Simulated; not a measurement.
# Yb2Ir4, r2SCAN: a self-consistent calculation at fixed positions

Program: an electronic-structure code (development build), plane waves with its own PAW datasets. The cell is a known structure type with other elements put in, at an estimated volume. It was generated, and needn't be a real material.

## Input

Lengths are in Å, energies in eV and positions fractional. Keys for the starting density, mixing and convergence are left out.

```yaml
crystal:
  lattice:
    - [0.0, 3.67339412, 3.67339412]
    - [3.67339412, 0.0, 3.67339412]
    - [3.67339412, 3.67339412, 0.0]
  atoms:
    - { symbol: Yb, position: [0.0, 0.0, 0.0], spin: 1.0 }
    - { symbol: Yb, position: [0.25, 0.25, 0.25], spin: 1.0 }
    - { symbol: Ir, position: [0.625, 0.625, 0.625], spin: 1.0 }
    - { symbol: Ir, position: [0.125, 0.625, 0.625], spin: 1.0 }
    - { symbol: Ir, position: [0.625, 0.625, 0.125], spin: 1.0 }
    - { symbol: Ir, position: [0.625, 0.125, 0.625], spin: 1.0 }
kpoints:
  mp_grid: { grid: [4, 4, 4], shift: [0.0, 0.0, 0.0] }
magnetization:
  spin_polarized: true
scf:
  occupations: { method: fermi_dirac }
hamiltonian:
  pseudopotentials: { kind: paw }
  xc: r2scan
basis:
  ecutwfc: 500
```

## Result

- Free energy: -75410.8120 eV per cell, -12568.4687 eV per atom (its zero depends on the PAW datasets)
- Energy extrapolated to zero smearing: -75410.6447 eV per cell
- Valence electrons: 116
- k-points at the start of the run: 36 (the crystal's symmetry wasn't imposed)
- Spin: collinear
- Total spin moment of the cell: about 0.7 μB

Electrons near each atom are the smooth valence density's integral over a sphere (radii in Å: Yb 1.40, Ir 1.40). The spheres may overlap, only waves up to 11 Å⁻¹ are summed, and the values aren't ionic charges. The spin moments are the program's own, from other spheres that don't overlap.

| Atom | Electrons | Spin moment, μB |
|---|---|---|
| Yb 1 | 22.22 | 0.34 |
| Yb 2 | 22.22 | 0.34 |
| Ir 3 | 16.37 | 0.02 |
| Ir 4 | 16.37 | 0.02 |
| Ir 5 | 16.37 | 0.02 |
| Ir 6 | 16.37 | 0.02 |

Long-wave Fourier components of the smooth valence density, as its integral over the cell times exp(-iG·r), in electrons:

| h k l | d, Å | Re | Im |
|---|---|---|---|
| 0 1 0 | 4.242 | 1.18 | -1.18 |
| 1 0 0 | 4.242 | 1.18 | -1.18 |
| 0 0 1 | 4.242 | 1.18 | -1.18 |
| 1 1 1 | 4.242 | 1.18 | 1.18 |
| 1 -1 0 | 2.598 | 29.7 | 0.00 |
| 0 1 -1 | 2.598 | 29.7 | 0.00 |
| 1 0 -1 | 2.598 | 29.7 | 0.00 |
| 1 2 1 | 2.598 | 29.7 | 0.00 |
| 2 1 1 | 2.598 | 29.7 | 0.00 |
| 1 1 2 | 2.598 | 29.7 | 0.00 |
| 0 2 1 | 2.215 | 22.8 | 22.8 |
| 1 1 -1 | 2.215 | 22.8 | -22.8 |
| 1 2 0 | 2.215 | 22.8 | 22.8 |
| 1 -1 1 | 2.215 | 22.8 | -22.8 |

This state isn't known to be the ground state.
